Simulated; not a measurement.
# Ba2Mg2Te8, a composed functional: a self-consistent calculation at fixed positions

Program: an electronic-structure code (development build), plane waves with its own PAW datasets. The cell is a known structure type with other elements put in, then strained and with its atoms displaced. It was generated, and needn't be a real material.

## Input

Lengths are in Å, energies in eV and positions fractional. Keys for the starting density, mixing and convergence are left out.

```yaml
crystal:
  lattice:
    - [5.036042, 0.031595, 0.063543]
    - [2.462482, -8.940111, 0.117846]
    - [-0.089663, 0.069094, -6.998511]
  atoms:
    - { symbol: Ba, position: [0.839484, 0.298002, 0.42756] }
    - { symbol: Ba, position: [0.124365, 0.733331, 0.908652] }
    - { symbol: Mg, position: [0.420826, 0.155189, 0.996545] }
    - { symbol: Mg, position: [0.577041, 0.860692, 0.503347] }
    - { symbol: Te, position: [0.259131, 0.395503, 0.163329] }
    - { symbol: Te, position: [0.73739, 0.600163, 0.685724] }
    - { symbol: Te, position: [0.308538, 0.340313, 0.747239] }
    - { symbol: Te, position: [0.662564, 0.667143, 0.226483] }
    - { symbol: Te, position: [0.522114, 0.041544, 0.310429] }
    - { symbol: Te, position: [0.534158, 0.919504, 0.817264] }
    - { symbol: Te, position: [0.873535, 0.152611, 0.034339] }
    - { symbol: Te, position: [0.0652, 0.833973, 0.472707] }
kpoints:
  mp_grid: { grid: [4, 2, 3], shift: [0.0, 0.0, 0.5] }
magnetization:
  spin_polarized: false
scf:
  occupations: { method: fermi_dirac }
  lower_state_search: "off"
hamiltonian:
  pseudopotentials: { kind: paw }
  xc:
    exchange: { pbe: { weight: 1.0, kappa: 0.751, mu: 0.2007 } }
    correlation: pbe
basis:
  ecutwfc: 420
```

## Result

- Free energy: -71394.3296 eV per cell, -5949.5275 eV per atom (its zero depends on the PAW datasets)
- Energy extrapolated to zero smearing: -71394.1780 eV per cell
- Valence electrons: 168
- k-points at the start of the run: 14
- Spin: not polarised

Electrons near each atom are the smooth valence density's integral over a sphere (radii in Å: Ba 1.40, Mg 1.40, Te 1.40). The spheres may overlap, only waves up to 11 Å⁻¹ are summed, and the values aren't ionic charges.

| Atom | Electrons |
|---|---|
| Ba 1 | 7.50 |
| Ba 2 | 7.54 |
| Mg 3 | 10.19 |
| Mg 4 | 10.42 |
| Te 5 | 14.21 |
| Te 6 | 14.21 |
| Te 7 | 14.19 |
| Te 8 | 14.12 |
| Te 9 | 14.46 |
| Te 10 | 14.49 |
| Te 11 | 14.33 |
| Te 12 | 14.26 |

Long-wave Fourier components of the smooth valence density, as its integral over the cell times exp(-iG·r), in electrons:

| h k l | d, Å | Re | Im |
|---|---|---|---|
| 0 1 0 | 8.954 | 12.1 | 3.90 |
| 0 0 1 | 6.996 | 3.65 | -3.42 |
| 0 1 -1 | 5.566 | 7.08 | -20.9 |
| 0 1 1 | 5.461 | -8.30 | -30.6 |
| 1 0 0 | 4.863 | -24.7 | 8.30 |
| 1 1 0 | 4.830 | -35.9 | 6.27 |
| 0 2 0 | 4.477 | -12.7 | 6.73 |
| 1 1 -1 | 4.032 | -2.15 | 14.9 |
| 1 0 -1 | 4.030 | -7.33 | -9.24 |
| 1 0 1 | 3.957 | 1.14 | -11.4 |
| 1 1 1 | 3.921 | 1.59 | 3.39 |
| 1 -1 0 | 3.873 | 5.43 | 6.42 |
| 1 2 0 | 3.824 | 18.4 | 2.71 |
| 0 2 -1 | 3.805 | 11.3 | -23.1 |

This state isn't known to be the ground state.
